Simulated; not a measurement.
# Ge3LaCo, PBE0: a self-consistent calculation at fixed positions

Program: an electronic-structure code (development build), plane waves with its own PAW datasets. The cell is strained, with displaced atoms. It was generated, and needn't be a real material.

## Input

Lengths are in Å, energies in eV and positions fractional. Keys for the starting density, mixing and convergence are left out.

```yaml
crystal:
  lattice:
    - [-0.025625, 4.371256, 0.001076]
    - [4.389659, -0.025625, 0.018859]
    - [2.160626, 2.171595, -4.919975]
  atoms:
    - { symbol: Ge, position: [0.671392, 0.724259, 0.518622] }
    - { symbol: La, position: [0.363468, 0.322893, 0.338198] }
    - { symbol: Ge, position: [0.643658, 0.094241, 0.815738] }
    - { symbol: Ge, position: [0.066676, 0.620411, 0.819748] }
    - { symbol: Co, position: [0.007319, 0.922304, 0.084556] }
kpoints:
  mp_grid: { grid: [3, 3, 2], shift: [0, 0, 0] }
magnetization:
  spin_polarized: false
scf:
  occupations: { method: gaussian, width: 0.0509 }
hamiltonian:
  pseudopotentials: { kind: paw }
  xc: pbe0
basis:
  ecutwfc: 420
```

## Result

The hybrid ran on the mesh above. Its free energy and density were then corrected to a 5×5×4 mesh, by adding the change that a PBE run showed between the two meshes.

- Free energy: -24266.3811 eV per cell, -4853.2762 eV per atom (its zero depends on the PAW datasets)
- Valence electrons: 70
- k-points at the start of the run: 10
- Spin: not polarised

Electrons near each atom are the smooth valence density's integral over a sphere (radii in Å: Ge 1.40, La 1.40, Co 1.39). The spheres may overlap, only waves up to 11 Å⁻¹ are summed, and the values aren't ionic charges.

| Atom | Electrons |
|---|---|
| Ge 1 | 13.26 |
| La 2 | 8.21 |
| Ge 3 | 12.97 |
| Ge 4 | 13.04 |
| Co 5 | 16.95 |

Long-wave Fourier components of the smooth valence density, as the integral over the cell of the density times exp(-iG·r), in electrons:

| h k l | d, Å | Re | Im |
|---|---|---|---|
| 0 0 1 | 4.930 | 7.27 | 9.25 |
| 0 1 0 | 4.023 | 9.42 | 13.8 |
| 0 1 1 | 3.997 | 10.8 | -4.81 |
| 1 0 0 | 3.997 | 8.49 | 8.85 |
| 1 0 1 | 3.995 | 12.0 | -8.08 |
| 1 -1 0 | 3.115 | 5.76 | -4.71 |
| 1 1 1 | 3.079 | 6.18 | 6.95 |
| 0 1 -1 | 2.642 | 12.8 | 1.46 |
| 1 -1 1 | 2.640 | -12.1 | -29.9 |
| 1 0 -1 | 2.628 | 22.8 | -3.34 |
| 1 -1 -1 | 2.627 | -4.33 | 14.2 |
| 1 0 2 | 2.626 | 2.05 | -2.90 |
| 0 1 2 | 2.620 | 11.6 | 2.41 |
| 1 1 0 | 2.619 | -1.71 | 19.4 |

This state isn't known to be the ground state. Spin polarisation was switched off, and a magnetic state may lie much lower.
